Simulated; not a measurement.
# S3SeTl3Ta, a composed functional: a self-consistent calculation at fixed positions

Program: an electronic-structure code (development build), plane waves with its own PAW datasets. The cell is a crystal's, with a point defect. It was generated, and needn't be a real material.

## Input

Lengths are in Å, energies in eV and positions fractional. Keys for the starting density, mixing and convergence are left out.

```yaml
crystal:
  lattice:
    - [-3.693143, 3.867262, 3.725843]
    - [3.864383, -3.900695, 3.930516]
    - [3.67772, 3.885272, -3.759276]
  atoms:
    - { symbol: S, position: [0.377489, 0.372738, 0.37076] }
    - { symbol: S, position: [0.620646, 0.027439, 0.979798] }
    - { symbol: Se, position: [0.01008, 0.027644, 0.611606] }
    - { symbol: S, position: [0.011688, 0.655941, 0.02272] }
    - { symbol: Tl, position: [0.012823, 0.495453, 0.483449] }
    - { symbol: Tl, position: [0.500026, 0.010941, 0.450568] }
    - { symbol: Tl, position: [0.499455, 0.505137, 0.013999] }
    - { symbol: Ta, position: [0.997066, 0.019456, 0.022708] }
kpoints:
  mp_grid: { grid: [4, 4, 4], shift: [0.0, 0.0, 0.5] }
magnetization:
  spin_polarized: false
scf:
  occupations: { method: gaussian, width: 0.0251 }
  lower_state_search: "off"
hamiltonian:
  pseudopotentials: { kind: paw }
  xc:
    exchange: { pbe: { weight: 1.0, kappa: 0.593, mu: 0.2364 } }
    correlation: pbesol
basis:
  ecutwfc: 420
```

## Result

- Free energy: -52591.3812 eV per cell, -6573.9227 eV per atom (its zero depends on the PAW datasets)
- Energy extrapolated to zero smearing: -52591.3812 eV per cell
- Valence electrons: 86
- k-points at the start of the run: 32
- Spin: not polarised

Electrons near each atom are the smooth valence density's integral over a sphere (radii in Å: S 1.32, Se 1.40, Tl 1.40, Ta 1.40). The spheres may overlap, only waves up to 11 Å⁻¹ are summed, and the values aren't ionic charges.

| Atom | Electrons |
|---|---|
| S 1 | 5.26 |
| S 2 | 5.23 |
| Se 3 | 14.90 |
| S 4 | 5.22 |
| Tl 5 | 11.17 |
| Tl 6 | 11.20 |
| Tl 7 | 11.18 |
| Ta 8 | 10.96 |

Long-wave Fourier components of the smooth valence density, as its integral over the cell times exp(-iG·r), in electrons:

| h k l | d, Å | Re | Im |
|---|---|---|---|
| 0 1 0 | 5.494 | 12.3 | -4.60 |
| 0 1 -1 | 5.469 | -5.68 | -2.34 |
| 1 0 0 | 5.422 | 11.6 | -1.93 |
| 1 -1 0 | 5.414 | 11.5 | 2.51 |
| 0 0 1 | 5.394 | -4.50 | -0.96 |
| 1 0 -1 | 5.252 | -5.56 | -5.21 |
| 1 -1 1 | 3.876 | 14.5 | 6.14 |
| 1 1 -1 | 3.825 | 15.3 | -5.75 |
| 1 -1 -1 | 3.768 | 17.3 | -7.53 |
| 0 2 -1 | 3.182 | -10.6 | -7.21 |
| 1 -2 1 | 3.180 | -12.0 | 12.7 |
| 1 1 0 | 3.160 | 7.28 | 5.04 |
| 1 -2 0 | 3.155 | 4.56 | 8.49 |
| 1 0 1 | 3.154 | -8.54 | 13.6 |

This state isn't known to be the ground state.
